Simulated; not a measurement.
# HCl, PBE: a self-consistent calculation at fixed positions

Program: an electronic-structure code (development build), plane waves with its own PAW datasets. The cell matches entry 1010387 of the Crystallography Open Database, at 1.037 times its volume per atom.

## Input

Lengths are in Å, energies in eV and positions fractional. Keys for the starting density, mixing and convergence are left out.

```yaml
crystal:
  lattice:
    - [0.0, 2.763536, 2.763536]
    - [2.763536, 0.0, 2.763536]
    - [2.763536, 2.763536, 0.0]
  atoms:
    - { symbol: H, position: [0.0, 0.0, 0.0] }
    - { symbol: Cl, position: [0.5, 0.5, 0.5] }
kpoints:
  mp_grid: { grid: [6, 6, 6], shift: [0.0, 0.0, 0.0] }
magnetization:
  spin_polarized: false
scf:
  occupations: { method: fermi_dirac }
  lower_state_search: "off"
hamiltonian:
  pseudopotentials: { kind: paw }
  xc: pbe
basis:
  ecutwfc: 420
```

## Result

- Free energy: -1092.9716 eV per cell, -546.4858 eV per atom (its zero depends on the PAW datasets)
- Energy extrapolated to zero smearing: -1092.9629 eV per cell
- Valence electrons: 8
- k-points at the start of the run: 16
- Spin: not polarised

Electrons near each atom are the smooth valence density's integral over a sphere (radii in Å: H 0.66, Cl 1.28). The spheres may overlap, only waves up to 11 Å⁻¹ are summed, and the values aren't ionic charges.

| Atom | Electrons |
|---|---|
| H 1 | 0.30 |
| Cl 2 | 5.92 |

Long-wave Fourier components of the smooth valence density, as its integral over the cell times exp(-iG·r), in electrons:

| h k l | d, Å | Re | Im |
|---|---|---|---|
| 0 0 1 | 3.191 | -3.28 | 0.00 |
| 0 1 0 | 3.191 | -3.28 | 0.00 |
| 1 0 0 | 3.191 | -3.28 | 0.00 |
| 1 1 1 | 3.191 | -3.28 | 0.00 |
| 0 1 1 | 2.764 | 3.37 | 0.00 |
| 1 0 1 | 2.764 | 3.37 | 0.00 |
| 1 1 0 | 2.764 | 3.37 | 0.00 |
| 0 1 -1 | 1.954 | 1.45 | 0.00 |
| 1 0 -1 | 1.954 | 1.45 | 0.00 |
| 1 1 2 | 1.954 | 1.45 | 0.00 |
| 1 2 1 | 1.954 | 1.45 | 0.00 |
| 1 -1 0 | 1.954 | 1.45 | 0.00 |
| 2 1 1 | 1.954 | 1.45 | 0.00 |
| 0 1 2 | 1.667 | -0.45 | 0.00 |

This state isn't known to be the ground state.
